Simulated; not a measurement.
# Er2Ir4, PBE: a self-consistent calculation at fixed positions

Program: an electronic-structure code (development build), plane waves with its own PAW datasets. The cell is a slab in vacuum. It was generated, and needn't be a real material.

## Input

Lengths are in Å, energies in eV and positions fractional. Keys for the starting density, mixing and convergence are left out.

```yaml
crystal:
  lattice:
    - [5.365653, 0.0, 0.0]
    - [2.587252, 4.663316, 0.0]
    - [0.0, 0.0, 17.187545]
  atoms:
    - { symbol: Er, position: [0.072446, 0.046181, 0.046335] }
    - { symbol: Er, position: [0.399164, 0.397303, 0.115496] }
    - { symbol: Ir, position: [0.915786, 0.845494, 0.202195] }
    - { symbol: Ir, position: [0.734478, 0.713949, 0.08094] }
    - { symbol: Ir, position: [0.909836, 0.344752, 0.204376] }
    - { symbol: Ir, position: [0.409099, 0.939808, 0.20861] }
kpoints:
  mp_grid: { grid: [4, 4, 1], shift: [0.0, 0.0, 0.0] }
magnetization:
  spin_polarized: false
scf:
  occupations: { method: fermi_dirac }
  lower_state_search: "off"
hamiltonian:
  pseudopotentials: { kind: paw }
  xc: pbe
basis:
  ecutwfc: 420
```

## Result

- Free energy: -71910.5808 eV per cell, -11985.0968 eV per atom (its zero depends on the PAW datasets)
- Energy extrapolated to zero smearing: -71909.9237 eV per cell
- Valence electrons: 112
- k-points at the start of the run: 10
- Spin: not polarised

Electrons near each atom are the smooth valence density's integral over a sphere (radii in Å: Er 1.40, Ir 1.40). The spheres may overlap, only waves up to 11 Å⁻¹ are summed, and the values aren't ionic charges.

| Atom | Electrons |
|---|---|
| Er 1 | 19.97 |
| Er 2 | 20.04 |
| Ir 3 | 15.95 |
| Ir 4 | 15.88 |
| Ir 5 | 15.89 |
| Ir 6 | 15.89 |

Long-wave Fourier components of the smooth valence density, as its integral over the cell times exp(-iG·r), in electrons:

| h k l | d, Å | Re | Im |
|---|---|---|---|
| 0 0 1 | 17.188 | 65.3 | -76.9 |
| 0 0 2 | 8.594 | -12.1 | -70.8 |
| 0 0 3 | 5.729 | -30.6 | -16.4 |
| 1 0 0 | 4.692 | 11.9 | 1.68 |
| 0 1 0 | 4.663 | 12.2 | 2.14 |
| 1 1 0 | 4.609 | -1.73 | -10.1 |
| 1 0 1 | 4.526 | 10.5 | -6.90 |
| 1 0 -1 | 4.526 | 3.66 | 3.76 |
| 0 1 1 | 4.501 | 8.59 | -6.01 |
| 0 1 -1 | 4.501 | 3.98 | 5.81 |
| 1 1 1 | 4.452 | -1.23 | 0.72 |
| 1 1 -1 | 4.452 | 8.06 | -10.8 |
| 0 0 4 | 4.297 | 0.28 | 3.01 |
| 1 0 2 | 4.118 | 2.14 | -6.22 |

This state isn't known to be the ground state.
